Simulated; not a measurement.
# Ba2Ti2O6, r2SCAN: a self-consistent calculation at fixed positions

Program: an electronic-structure code (development build), plane waves with its own PAW datasets. The cell matches entry 2100860 of the Crystallography Open Database, at 0.994 times its volume per atom.

## Input

Lengths are in Å, energies in eV and positions fractional. Keys for the starting density, mixing and convergence are left out.

```yaml
crystal:
  lattice:
    - [3.99146053, 0.0, 0.0]
    - [0.0, 3.99146053, 0.0]
    - [0.0, 0.0, 8.01924517]
  atoms:
    - { symbol: Ba, position: [0.0, 0.0, 0.0] }
    - { symbol: Ba, position: [0.0, 0.0, 0.5] }
    - { symbol: Ti, position: [0.5, 0.5, 0.25] }
    - { symbol: Ti, position: [0.5, 0.5, 0.75] }
    - { symbol: O, position: [0.5, 0.5, 0.0] }
    - { symbol: O, position: [0.5, 0.5, 0.5] }
    - { symbol: O, position: [0.5, 0.0, 0.25] }
    - { symbol: O, position: [0.5, 0.0, 0.75] }
    - { symbol: O, position: [0.0, 0.5, 0.25] }
    - { symbol: O, position: [0.0, 0.5, 0.75] }
kpoints:
  mp_grid: { grid: [5, 5, 3], shift: [0.0, 0.0, 0.0] }
magnetization:
  spin_polarized: true
scf:
  occupations: { method: fermi_dirac }
hamiltonian:
  pseudopotentials: { kind: paw }
  xc: r2scan
basis:
  ecutwfc: 500
```

## Result

- Free energy: -20367.5820 eV per cell, -2036.7582 eV per atom (its zero depends on the PAW datasets)
- Energy extrapolated to zero smearing: -20367.5820 eV per cell
- Valence electrons: 80
- k-points at the start of the run: 12
- Spin: collinear, with every site's spin moment under 0.01 μB

Electrons near each atom are the smooth valence density's integral over a sphere (radii in Å: Ba 1.40, Ti 1.40, O 0.95). The spheres may overlap, only waves up to 11 Å⁻¹ are summed, and the values aren't ionic charges.

| Atom | Electrons |
|---|---|
| Ba 1 | 7.44 |
| Ba 2 | 7.44 |
| Ti 3 | 11.64 |
| Ti 4 | 11.64 |
| O 5 | 5.74 |
| O 6 | 5.74 |
| O 7 | 5.75 |
| O 8 | 5.75 |
| O 9 | 5.75 |
| O 10 | 5.75 |

Long-wave Fourier components of the smooth valence density, as its integral over the cell times exp(-iG·r), in electrons:

| h k l | d, Å | Re | Im |
|---|---|---|---|
| 0 0 2 | 4.010 | -17.0 | 0.00 |
| 0 1 0 | 3.991 | -17.0 | 0.00 |
| 1 0 0 | 3.991 | -17.0 | 0.00 |
| 0 1 2 | 2.829 | 10.9 | 0.00 |
| 0 1 -2 | 2.829 | 10.9 | 0.00 |
| 1 0 2 | 2.829 | 10.9 | 0.00 |
| 1 0 -2 | 2.829 | 10.9 | 0.00 |
| 1 1 0 | 2.822 | 10.9 | 0.00 |
| 1 -1 0 | 2.822 | 10.9 | 0.00 |
| 1 1 2 | 2.308 | 14.2 | 0.00 |
| 1 1 -2 | 2.308 | 14.2 | 0.00 |
| 1 -1 2 | 2.308 | 14.2 | 0.00 |
| 1 -1 -2 | 2.308 | 14.2 | 0.00 |
| 0 0 4 | 2.005 | 29.8 | 0.00 |

This state isn't known to be the ground state.
